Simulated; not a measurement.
# LuNaSe2, r2SCAN: a self-consistent calculation at fixed positions

Program: an electronic-structure code (development build), plane waves with its own PAW datasets. The cell is a known structure type with other elements put in, at an estimated volume. It was generated, and needn't be a real material.

## Input

Lengths are in Å, energies in eV and positions fractional. Keys for the starting density, mixing and convergence are left out.

```yaml
crystal:
  lattice:
    - [4.018709, 0.0, 0.0]
    - [-2.009355, 3.480306, 0.0]
    - [0.0, -2.320201, 6.834016]
  atoms:
    - { symbol: Lu, position: [0.5, 0.0, 0.5] }
    - { symbol: Na, position: [0.0, 0.0, 0.0] }
    - { symbol: Se, position: [0.24146, 0.48292, 0.72438] }
    - { symbol: Se, position: [0.75854, 0.51708, 0.27562] }
kpoints:
  mp_grid: { grid: [5, 6, 3], shift: [0.0, 0.0, 0.0] }
magnetization:
  spin_polarized: false
scf:
  occupations: { method: fermi_dirac }
  lower_state_search: "off"
hamiltonian:
  pseudopotentials: { kind: paw }
  xc: r2scan
basis:
  ecutwfc: 500
```

## Result

- Free energy: -27196.2944 eV per cell, -6799.0736 eV per atom (its zero depends on the PAW datasets)
- Energy extrapolated to zero smearing: -27196.2944 eV per cell
- Valence electrons: 66
- k-points at the start of the run: 46
- Spin: not polarised

Electrons near each atom are the smooth valence density's integral over a sphere (radii in Å: Lu 1.40, Na 1.40, Se 1.40). The spheres may overlap, only waves up to 11 Å⁻¹ are summed, and the values aren't ionic charges.

| Atom | Electrons |
|---|---|
| Lu 1 | 22.81 |
| Na 2 | 8.21 |
| Se 3 | 15.23 |
| Se 4 | 15.23 |

Long-wave Fourier components of the smooth valence density, as its integral over the cell times exp(-iG·r), in electrons:

| h k l | d, Å | Re | Im |
|---|---|---|---|
| 0 0 1 | 6.834 | -19.2 | 0.00 |
| 0 1 -1 | 3.431 | -10.1 | 0.00 |
| 1 0 0 | 3.431 | -10.1 | 0.00 |
| 1 -1 0 | 3.431 | -10.1 | 0.00 |
| 0 0 2 | 3.417 | 2.85 | 0.00 |
| 0 1 0 | 3.296 | 1.80 | 0.00 |
| 1 -1 1 | 3.296 | 1.80 | 0.00 |
| 1 0 -1 | 3.296 | 1.80 | 0.00 |
| 0 1 -2 | 2.879 | 44.1 | 0.00 |
| 1 0 1 | 2.879 | 44.1 | 0.00 |
| 1 -1 -1 | 2.879 | 44.1 | 0.00 |
| 0 1 1 | 2.653 | -4.25 | 0.00 |
| 1 -1 2 | 2.653 | -4.25 | 0.00 |
| 1 0 -2 | 2.653 | -4.25 | 0.00 |

This state isn't known to be the ground state.
